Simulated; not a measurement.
# Se4I4Hg4, a composed functional: a self-consistent calculation at fixed positions

Program: an electronic-structure code (development build), plane waves with its own PAW datasets. The cell is a known structure type with other elements put in, then strained and with its atoms displaced. It was generated, and needn't be a real material.

## Input

Lengths are in Å, energies in eV and positions fractional. Keys for the starting density, mixing and convergence are left out.

```yaml
crystal:
  lattice:
    - [8.980053, -0.009876, 0.002523]
    - [-0.00468, 4.2232, -0.003982]
    - [-0.667485, -0.008534, 9.878945]
  atoms:
    - { symbol: Se, position: [0.071487, 0.071015, 0.176196] }
    - { symbol: Se, position: [0.371981, 0.57739, 0.263177] }
    - { symbol: Se, position: [0.943365, 0.906826, 0.822246] }
    - { symbol: Se, position: [0.608475, 0.50609, 0.664437] }
    - { symbol: I, position: [0.282451, 0.53208, 0.940738] }
    - { symbol: I, position: [0.201672, 0.962739, 0.56916] }
    - { symbol: I, position: [0.683309, 0.462078, 0.074057] }
    - { symbol: I, position: [0.771424, 0.98451, 0.393929] }
    - { symbol: Hg, position: [0.337472, 0.135244, 0.105962] }
    - { symbol: Hg, position: [0.163737, 0.64246, 0.354305] }
    - { symbol: Hg, position: [0.659283, 0.86352, 0.862176] }
    - { symbol: Hg, position: [0.835754, 0.326144, 0.658731] }
kpoints:
  mp_grid: { grid: [2, 4, 2], shift: [0.0, 0.0, 0.5] }
magnetization:
  spin_polarized: false
scf:
  occupations: { method: fermi_dirac, width: 0.0303 }
  lower_state_search: "off"
hamiltonian:
  pseudopotentials: { kind: paw }
  xc:
    exchange: { pbe: { weight: 1.0, kappa: 0.529, mu: 0.1402 } }
    correlation: pbesol
basis:
  ecutwfc: 420
```

## Result

- Free energy: -106258.2890 eV per cell, -8854.8574 eV per atom (its zero depends on the PAW datasets)
- Energy extrapolated to zero smearing: -106258.2667 eV per cell
- Valence electrons: 212
- k-points at the start of the run: 8
- Spin: not polarised

Electrons near each atom are the smooth valence density's integral over a sphere (radii in Å: Se 1.40, I 1.40, Hg 1.40). The spheres may overlap, only waves up to 11 Å⁻¹ are summed, and the values aren't ionic charges.

| Atom | Electrons |
|---|---|
| Se 1 | 14.87 |
| Se 2 | 15.41 |
| Se 3 | 14.86 |
| Se 4 | 15.25 |
| I 5 | 15.21 |
| I 6 | 15.11 |
| I 7 | 15.03 |
| I 8 | 14.97 |
| Hg 9 | 18.91 |
| Hg 10 | 18.96 |
| Hg 11 | 18.64 |
| Hg 12 | 18.82 |

Long-wave Fourier components of the smooth valence density, as its integral over the cell times exp(-iG·r), in electrons:

| h k l | d, Å | Re | Im |
|---|---|---|---|
| 0 0 1 | 9.879 | 11.9 | -2.94 |
| 1 0 0 | 8.960 | 2.22 | -3.19 |
| 1 0 -1 | 6.870 | 28.3 | -7.79 |
| 1 0 1 | 6.426 | -66.9 | -3.83 |
| 0 0 2 | 4.940 | -15.8 | -7.58 |
| 2 0 0 | 4.480 | -52.5 | -10.3 |
| 1 0 -2 | 4.454 | -4.96 | -17.7 |
| 0 1 0 | 4.223 | 1.84 | 10.3 |
| 1 0 2 | 4.208 | -12.8 | 0.31 |
| 2 0 -1 | 4.187 | 2.86 | 1.23 |
| 2 0 1 | 3.981 | 8.82 | 13.2 |
| 0 1 -1 | 3.886 | 1.63 | -6.28 |
| 0 1 1 | 3.881 | -5.30 | -4.34 |
| 1 -1 0 | 3.824 | 23.0 | 4.39 |

This state isn't known to be the ground state.
